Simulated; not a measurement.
# F6KVCs2, PBE: a self-consistent calculation at fixed positions

Program: an electronic-structure code (development build), plane waves with its own PAW datasets. The cell matches entry 1534152 of the Crystallography Open Database, at 1.032 times its volume per atom.

## Input

Lengths are in Å, energies in eV and positions fractional. Keys for the starting density, mixing and convergence are left out.

```yaml
crystal:
  lattice:
    - [0.0, 4.571055, 4.571055]
    - [4.571055, 0.0, 4.571055]
    - [4.571055, 4.571055, 0.0]
  atoms:
    - { symbol: F, position: [0.785, 0.215, 0.215] }
    - { symbol: F, position: [0.215, 0.785, 0.215] }
    - { symbol: F, position: [0.215, 0.785, 0.785] }
    - { symbol: F, position: [0.785, 0.215, 0.785] }
    - { symbol: F, position: [0.215, 0.215, 0.785] }
    - { symbol: F, position: [0.785, 0.785, 0.215] }
    - { symbol: K, position: [0.5, 0.5, 0.5] }
    - { symbol: V, position: [0.0, 0.0, 0.0] }
    - { symbol: Cs, position: [0.25, 0.25, 0.25] }
    - { symbol: Cs, position: [0.75, 0.75, 0.75] }
kpoints:
  mp_grid: { grid: [4, 4, 4], shift: [0.0, 0.0, 0.0] }
magnetization:
  spin_polarized: false
scf:
  occupations: { method: fermi_dirac, width: 0.016 }
  lower_state_search: "off"
hamiltonian:
  pseudopotentials: { kind: paw }
  xc: pbe
basis:
  ecutwfc: 420
```

## Result

- Free energy: -20653.1727 eV per cell, -2065.3173 eV per atom (its zero depends on the PAW datasets)
- Energy extrapolated to zero smearing: -20653.1494 eV per cell
- Valence electrons: 82
- k-points at the start of the run: 8
- Spin: not polarised

Electrons near each atom are the smooth valence density's integral over a sphere (radii in Å: F 0.96, K 1.40, V 1.40, Cs 1.40). The spheres may overlap, only waves up to 11 Å⁻¹ are summed, and the values aren't ionic charges.

| Atom | Electrons |
|---|---|
| F 1 | 6.71 |
| F 2 | 6.71 |
| F 3 | 6.71 |
| F 4 | 6.71 |
| F 5 | 6.71 |
| F 6 | 6.71 |
| K 7 | 7.88 |
| V 8 | 12.79 |
| Cs 9 | 6.70 |
| Cs 10 | 6.70 |

Long-wave Fourier components of the smooth valence density, as its integral over the cell times exp(-iG·r), in electrons:

| h k l | d, Å | Re | Im |
|---|---|---|---|
| 0 0 1 | 5.278 | 12.3 | 0.00 |
| 0 1 0 | 5.278 | 12.3 | 0.00 |
| 1 0 0 | 5.278 | 12.3 | 0.00 |
| 1 1 1 | 5.278 | 12.3 | 0.00 |
| 0 1 1 | 4.571 | 20.2 | 0.00 |
| 1 0 1 | 4.571 | 20.2 | 0.00 |
| 1 1 0 | 4.571 | 20.2 | 0.00 |
| 0 1 -1 | 3.232 | 11.6 | 0.00 |
| 1 0 -1 | 3.232 | 11.6 | 0.00 |
| 1 1 2 | 3.232 | 11.6 | 0.00 |
| 1 -1 0 | 3.232 | 11.6 | 0.00 |
| 1 2 1 | 3.232 | 11.6 | 0.00 |
| 2 1 1 | 3.232 | 11.6 | 0.00 |
| 0 1 2 | 2.756 | 1.19 | 0.00 |

This state isn't known to be the ground state.
